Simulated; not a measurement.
# Hf4Co8Sn4, PBE: a self-consistent calculation at fixed positions

Program: an electronic-structure code (development build), plane waves with its own PAW datasets. The cell is strained, with displaced atoms. It was generated, and needn't be a real material.

## Input

Lengths are in Å, energies in eV and positions fractional. Keys for the starting density, mixing and convergence are left out.

```yaml
crystal:
  lattice:
    - [-3.177516, -0.030287, 3.174629]
    - [3.152133, -6.328947, 3.20982]
    - [3.227031, 6.343271, 3.16357]
  atoms:
    - { symbol: Hf, position: [0.011666, 0.996128, 0.998104] }
    - { symbol: Hf, position: [0.005491, 0.499384, 0.483881] }
    - { symbol: Hf, position: [0.510104, 0.003902, 0.502498] }
    - { symbol: Hf, position: [0.496219, 0.500761, 0.000313] }
    - { symbol: Co, position: [0.002211, 0.114853, 0.368194] }
    - { symbol: Co, position: [0.9792, 0.612661, 0.871484] }
    - { symbol: Co, position: [0.522679, 0.120847, 0.86511] }
    - { symbol: Co, position: [0.504888, 0.617112, 0.367048] }
    - { symbol: Co, position: [0.012643, 0.382611, 0.129412] }
    - { symbol: Co, position: [0.995708, 0.881014, 0.62862] }
    - { symbol: Co, position: [0.50643, 0.374361, 0.62488] }
    - { symbol: Co, position: [0.50175, 0.87713, 0.121387] }
    - { symbol: Sn, position: [0.007597, 0.265543, 0.74442] }
    - { symbol: Sn, position: [0.99236, 0.746773, 0.252] }
    - { symbol: Sn, position: [0.506547, 0.253792, 0.245366] }
    - { symbol: Sn, position: [0.491982, 0.741245, 0.739252] }
kpoints:
  mp_grid: { grid: [4, 3, 3], shift: [0.0, 0.0, 0.5] }
magnetization:
  spin_polarized: false
scf:
  occupations: { method: fermi_dirac }
  lower_state_search: "off"
hamiltonian:
  pseudopotentials: { kind: paw }
  xc: pbe
basis:
  ecutwfc: 420
```

## Result

- Free energy: -127996.2641 eV per cell, -7999.7665 eV per atom (its zero depends on the PAW datasets)
- Energy extrapolated to zero smearing: -127995.9475 eV per cell
- Valence electrons: 296
- k-points at the start of the run: 19
- Spin: not polarised

Electrons near each atom are the smooth valence density's integral over a sphere (radii in Å: Hf 1.40, Co 1.39, Sn 1.40). The spheres may overlap, only waves up to 11 Å⁻¹ are summed, and the values aren't ionic charges.

| Atom | Electrons |
|---|---|
| Hf 1 | 24.00 |
| Hf 2 | 24.06 |
| Hf 3 | 24.04 |
| Hf 4 | 24.07 |
| Co 5 | 16.74 |
| Co 6 | 16.76 |
| Co 7 | 16.70 |
| Co 8 | 16.83 |
| Co 9 | 16.80 |
| Co 10 | 16.73 |
| Co 11 | 16.78 |
| Co 12 | 16.72 |
| Sn 13 | 12.45 |
| Sn 14 | 12.45 |
| Sn 15 | 12.42 |
| Sn 16 | 12.40 |

Long-wave Fourier components of the smooth valence density, as the integral over the cell of the density times exp(-iG·r), in electrons:

| h k l | d, Å | Re | Im |
|---|---|---|---|
| 0 0 1 | 7.358 | -0.67 | -1.74 |
| 0 1 0 | 7.336 | -2.80 | -0.47 |
| 0 1 -1 | 6.336 | -1.85 | -1.32 |
| 0 1 1 | 4.509 | 0.03 | 4.02 |
| 1 0 0 | 4.491 | -0.04 | 2.73 |
| 1 0 -1 | 3.848 | 2.25 | 1.22 |
| 1 1 0 | 3.843 | -1.28 | 2.52 |
| 0 1 -2 | 3.830 | 2.12 | 5.65 |
| 0 2 -1 | 3.820 | 2.34 | 3.74 |
| 1 0 1 | 3.819 | -2.31 | -3.92 |
| 1 -1 0 | 3.818 | 0.57 | 0.35 |
| 1 1 -1 | 3.688 | 37.9 | -3.68 |
| 0 0 2 | 3.679 | 34.1 | 1.25 |
| 0 2 0 | 3.668 | 48.9 | 1.08 |

This state isn't known to be the ground state. Spin polarisation was switched off, and a magnetic state may lie much lower.
